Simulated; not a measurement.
# NbO6Ba2Tb, LDA: a self-consistent calculation at fixed positions

Program: an electronic-structure code (development build), plane waves with its own PAW datasets. The cell is strained, with displaced atoms. It was generated, and needn't be a real material.

## Input

Lengths are in Å, energies in eV and positions fractional. Keys for the starting density, mixing and convergence are left out.

```yaml
crystal:
  lattice:
    - [-0.004885, 5.936589, 0.03642]
    - [6.030207, -0.004885, -0.058743]
    - [3.05429, 2.940042, -4.240994]
  atoms:
    - { symbol: Nb, position: [0.496426, 0.536293, 0.962976] }
    - { symbol: O, position: [0.33435, 0.275287, 0.972455] }
    - { symbol: O, position: [0.21421, 0.707532, 0.025269] }
    - { symbol: O, position: [0.742421, 0.831205, 0.942862] }
    - { symbol: O, position: [0.734786, 0.202728, 0.096167] }
    - { symbol: Ba, position: [0.736214, 0.242764, 0.512482] }
    - { symbol: Ba, position: [0.261277, 0.760693, 0.512663] }
    - { symbol: O, position: [0.257782, 0.226602, 0.490748] }
    - { symbol: O, position: [0.718335, 0.670778, 0.568742] }
    - { symbol: Tb, position: [0.004576, 0.993567, 0.014729] }
kpoints:
  mp_grid: { grid: [4, 4, 4], shift: [0.0, 0.5, 0.0] }
magnetization:
  spin_polarized: false
scf:
  occupations: { method: fermi_dirac }
  lower_state_search: "off"
hamiltonian:
  pseudopotentials: { kind: paw }
  xc: lda
basis:
  ecutwfc: 420
```

## Result

- Free energy: -29075.5961 eV per cell, -2907.5596 eV per atom (its zero depends on the PAW datasets)
- Energy extrapolated to zero smearing: -29075.1484 eV per cell
- Valence electrons: 88
- k-points at the start of the run: 32
- Spin: not polarised

Electrons near each atom are the smooth valence density's integral over a sphere (radii in Å: Nb 1.40, O 0.95, Ba 1.40, Tb 1.40). The spheres may overlap, only waves up to 11 Å⁻¹ are summed, and the values aren't ionic charges.

| Atom | Electrons |
|---|---|
| Nb 1 | 12.54 |
| O 2 | 5.77 |
| O 3 | 5.72 |
| O 4 | 5.64 |
| O 5 | 5.62 |
| Ba 6 | 7.42 |
| Ba 7 | 7.37 |
| O 8 | 5.60 |
| O 9 | 5.85 |
| Tb 10 | 17.32 |

Long-wave Fourier components of the smooth valence density, as its integral over the cell times exp(-iG·r), in electrons:

| h k l | d, Å | Re | Im |
|---|---|---|---|
| 0 1 1 | 4.956 | 2.73 | -0.57 |
| 1 0 0 | 4.887 | 0.90 | 0.14 |
| 0 1 0 | 4.865 | 6.78 | 1.39 |
| 1 0 1 | 4.831 | 4.46 | -4.77 |
| 1 -1 0 | 4.233 | 21.0 | 0.62 |
| 0 0 1 | 4.229 | 21.5 | 2.41 |
| 1 1 1 | 4.227 | 22.8 | 6.00 |
| 1 -1 -1 | 3.026 | 16.1 | -2.15 |
| 0 2 1 | 3.015 | 16.3 | 3.51 |
| 1 1 2 | 2.997 | 14.6 | -3.74 |
| 1 1 0 | 2.982 | 17.5 | 4.19 |
| 2 0 1 | 2.968 | 18.1 | 1.37 |
| 1 -1 1 | 2.959 | 15.7 | 11.3 |
| 1 -2 -1 | 2.580 | 9.97 | -0.79 |

This state isn't known to be the ground state.
